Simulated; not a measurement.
# Au2, a composed functional: a self-consistent calculation at fixed positions

Program: an electronic-structure code (development build), plane waves with its own PAW datasets. The system is an isolated atom, molecule or cluster in a periodic box.

## Input

Lengths are in Å, energies in eV and positions fractional. Keys for the starting density, mixing and convergence are left out.

```yaml
crystal:
  lattice:
    - [10.390551, 0.0, 0.0]
    - [0.0, 10.105013, 0.0]
    - [0.0, 0.0, 13.145602]
  atoms:
    - { symbol: Au, position: [0.89664, 0.414244, 0.617725] }
    - { symbol: Au, position: [0.013447, 0.391928, 0.408959] }
kpoints:
  mp_grid: { grid: [1, 1, 1], shift: [0.0, 0.0, 0.0] }
magnetization:
  spin_polarized: false
scf:
  occupations: { method: fermi_dirac }
  lower_state_search: "off"
hamiltonian:
  pseudopotentials: { kind: paw }
  xc: { exchange: { rpbe: 0.86, slater: 0.14 }, correlation: lyp }
basis:
  ecutwfc: 420
```

## Result

- Free energy: -26185.3845 eV per cell, -13092.6923 eV per atom (its zero depends on the PAW datasets)
- Energy extrapolated to zero smearing: -26185.3830 eV per cell
- Valence electrons: 38
- k-points at the start of the run: 1
- Spin: not polarised

Electrons near each atom are the smooth valence density's integral over a sphere (radii in Å: Au 1.40). The spheres may overlap, only waves up to 11 Å⁻¹ are summed, and the values aren't ionic charges.

| Atom | Electrons |
|---|---|
| Au 1 | 17.53 |
| Au 2 | 17.53 |

Long-wave Fourier components of the smooth valence density, as its integral over the cell times exp(-iG·r), in electrons:

| h k l | d, Å | Re | Im |
|---|---|---|---|
| 0 0 1 | 13.146 | -29.2 | 2.46 |
| 1 0 0 | 10.391 | 32.6 | 9.45 |
| 0 1 0 | 10.105 | -29.6 | -20.6 |
| 1 0 1 | 8.152 | -33.2 | -6.68 |
| 1 0 -1 | 8.152 | -17.3 | -6.66 |
| 0 1 1 | 8.011 | 22.9 | 13.2 |
| 0 1 -1 | 8.011 | 22.6 | 18.8 |
| 1 1 0 | 7.244 | -20.8 | -25.8 |
| 1 -1 0 | 7.244 | -29.7 | 10.1 |
| 0 0 2 | 6.573 | 8.81 | -1.49 |
| 1 1 1 | 6.345 | 21.8 | 22.8 |
| 1 1 -1 | 6.345 | 11.0 | 16.3 |
| 1 -1 1 | 6.345 | 30.2 | -13.1 |
| 1 -1 -1 | 6.345 | 15.2 | -3.77 |

This state isn't known to be the ground state.
